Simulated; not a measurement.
# Mo10B4Si2, a composed functional: a self-consistent calculation at fixed positions

Program: an electronic-structure code (development build), plane waves with its own PAW datasets. The cell matches entry 1510767 of the Crystallography Open Database, at 0.972 times its volume per atom.

## Input

Lengths are in Å, energies in eV and positions fractional. Keys for the starting density, mixing and convergence are left out.

```yaml
crystal:
  lattice:
    - [0.0, 5.952985, 0.0]
    - [5.952985, 0.0, 0.0]
    - [2.976493, 2.976493, -5.472091]
  atoms:
    - { symbol: Mo, position: [0.8041, 0.3041, 0.7224] }
    - { symbol: Mo, position: [0.3041, 0.4735, 0.7224] }
    - { symbol: Mo, position: [0.4735, 0.9735, 0.7224] }
    - { symbol: Mo, position: [0.9735, 0.8041, 0.7224] }
    - { symbol: Mo, position: [0.6959, 0.5265, 0.2776] }
    - { symbol: Mo, position: [0.1959, 0.6959, 0.2776] }
    - { symbol: Mo, position: [0.0265, 0.1959, 0.2776] }
    - { symbol: Mo, position: [0.5265, 0.0265, 0.2776] }
    - { symbol: Mo, position: [0.0, 0.0, 0.0] }
    - { symbol: Mo, position: [0.5, 0.5, 0.0] }
    - { symbol: B, position: [0.875, 0.375, 0.0] }
    - { symbol: B, position: [0.375, 0.125, 0.0] }
    - { symbol: B, position: [0.125, 0.625, 0.0] }
    - { symbol: B, position: [0.625, 0.875, 0.0] }
    - { symbol: Si, position: [0.25, 0.25, 0.5] }
    - { symbol: Si, position: [0.75, 0.75, 0.5] }
kpoints:
  mp_grid: { grid: [4, 4, 4], shift: [0.0, 0.0, 0.5] }
magnetization:
  spin_polarized: false
scf:
  occupations: { method: cold, width: 0.0147 }
  lower_state_search: "off"
hamiltonian:
  pseudopotentials: { kind: paw }
  xc: { exchange: { rpbe: 0.68, b88: 0.32 }, correlation: pbe }
basis:
  ecutwfc: 420
```

## Result

- Free energy: -51567.8543 eV per cell, -3222.9909 eV per atom (its zero depends on the PAW datasets)
- Energy extrapolated to zero smearing: -51567.8542 eV per cell
- Valence electrons: 160
- k-points at the start of the run: 11
- Spin: not polarised

Electrons near each atom are the smooth valence density's integral over a sphere (radii in Å: Mo 1.40, B 1.15, Si 1.40). The spheres may overlap, only waves up to 11 Å⁻¹ are summed, and the values aren't ionic charges.

| Atom | Electrons |
|---|---|
| Mo 1 | 13.02 |
| Mo 2 | 13.02 |
| Mo 3 | 13.02 |
| Mo 4 | 13.02 |
| Mo 5 | 13.02 |
| Mo 6 | 13.02 |
| Mo 7 | 13.02 |
| Mo 8 | 13.02 |
| Mo 9 | 13.27 |
| Mo 10 | 13.27 |
| B 11 | 3.23 |
| B 12 | 3.23 |
| B 13 | 3.23 |
| B 14 | 3.23 |
| Si 15 | 4.27 |
| Si 16 | 4.27 |

Long-wave Fourier components of the smooth valence density, as its integral over the cell times exp(-iG·r), in electrons:

| h k l | d, Å | Re | Im |
|---|---|---|---|
| 0 0 1 | 5.472 | 11.1 | 0.00 |
| 1 1 1 | 4.209 | -0.43 | 0.00 |
| 1 -1 0 | 4.209 | -0.43 | 0.00 |
| 1 1 2 | 3.336 | 14.1 | 0.00 |
| 1 1 0 | 3.336 | 14.1 | 0.00 |
| 1 -1 -1 | 3.336 | 14.1 | 0.00 |
| 1 -1 1 | 3.336 | 14.1 | 0.00 |
| 0 2 1 | 2.977 | -12.2 | 0.00 |
| 2 0 1 | 2.977 | -12.2 | 0.00 |
| 0 0 2 | 2.736 | -32.0 | 0.00 |
| 0 2 0 | 2.615 | 16.1 | 0.00 |
| 0 2 2 | 2.615 | 16.1 | 0.00 |
| 2 0 0 | 2.615 | 16.1 | 0.00 |
| 2 0 2 | 2.615 | 16.1 | 0.00 |

This state isn't known to be the ground state.
